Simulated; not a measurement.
# VCl2, revPBE0: a self-consistent calculation at fixed positions

Program: an electronic-structure code (development build), plane waves with its own PAW datasets. The cell is strained, with displaced atoms. It was generated, and needn't be a real material.

## Input

Lengths are in Å, energies in eV and positions fractional. Keys for the starting density, mixing and convergence are left out.

```yaml
crystal:
  lattice:
    - [1.839689, 3.164906, 0.001201]
    - [-1.833487, 3.161326, 0.021938]
    - [-0.033582, 0.021635, 5.938547]
  atoms:
    - { symbol: V, position: [0.036576, 0.947558, 0.025814], spin: 2.0 }
    - { symbol: Cl, position: [0.351297, 0.268727, 0.241397], spin: 0.0 }
    - { symbol: Cl, position: [0.71485, 0.619437, 0.752272], spin: 0.0 }
kpoints:
  mp_grid: { grid: [3, 3, 2], shift: [0, 0, 0] }
magnetization:
  spin_polarized: true
scf:
  occupations: { method: fermi_dirac }
hamiltonian:
  pseudopotentials: { kind: paw }
  xc: revpbe0
basis:
  ecutwfc: 420
```

## Result

The hybrid ran on the mesh above. Its free energy and density were then corrected to a 6×6×3 mesh, by adding the change that a revPBE run showed between the two meshes.

- Free energy: -5083.5544 eV per cell, -1694.5181 eV per atom (its zero depends on the PAW datasets)
- Valence electrons: 27
- k-points at the start of the run: 10
- Spin: collinear
- Total spin moment of the cell: about 3.0 μB

Electrons near each atom are the smooth valence density's integral over a sphere (radii in Å: V 1.40, Cl 1.28). The spheres may overlap, only waves up to 11 Å⁻¹ are summed, and the values aren't ionic charges. The spin moments are the program's own, from other spheres that don't overlap.

| Atom | Electrons | Spin moment, μB |
|---|---|---|
| V 1 | 11.81 | 2.48 |
| Cl 2 | 6.32 | -0.01 |
| Cl 3 | 6.24 | -0.01 |

Long-wave Fourier components of the smooth valence density, as the integral over the cell of the density times exp(-iG·r), in electrons:

| h k l | d, Å | Re | Im |
|---|---|---|---|
| 0 0 1 | 5.938 | 11.5 | -1.74 |
| 1 0 0 | 3.179 | 5.34 | -1.33 |
| 0 1 0 | 3.174 | 4.95 | 1.61 |
| 1 1 0 | 3.163 | 3.90 | 0.19 |
| 0 0 2 | 2.969 | 0.98 | -2.97 |
| 0 1 1 | 2.815 | 2.45 | -0.80 |
| 1 0 -1 | 2.810 | 13.5 | -1.81 |
| 1 1 1 | 2.800 | 12.6 | 0.27 |
| 1 0 1 | 2.796 | 1.58 | -1.96 |
| 0 1 -1 | 2.784 | 12.1 | 5.52 |
| 1 1 -1 | 2.783 | 2.61 | 1.43 |
| 0 1 2 | 2.183 | 7.65 | 0.53 |
| 1 0 -2 | 2.177 | 8.15 | 0.20 |
| 1 1 2 | 2.173 | 8.66 | -0.99 |

This state isn't known to be the ground state. The atoms' spin moments are those before the correction to the finer mesh.
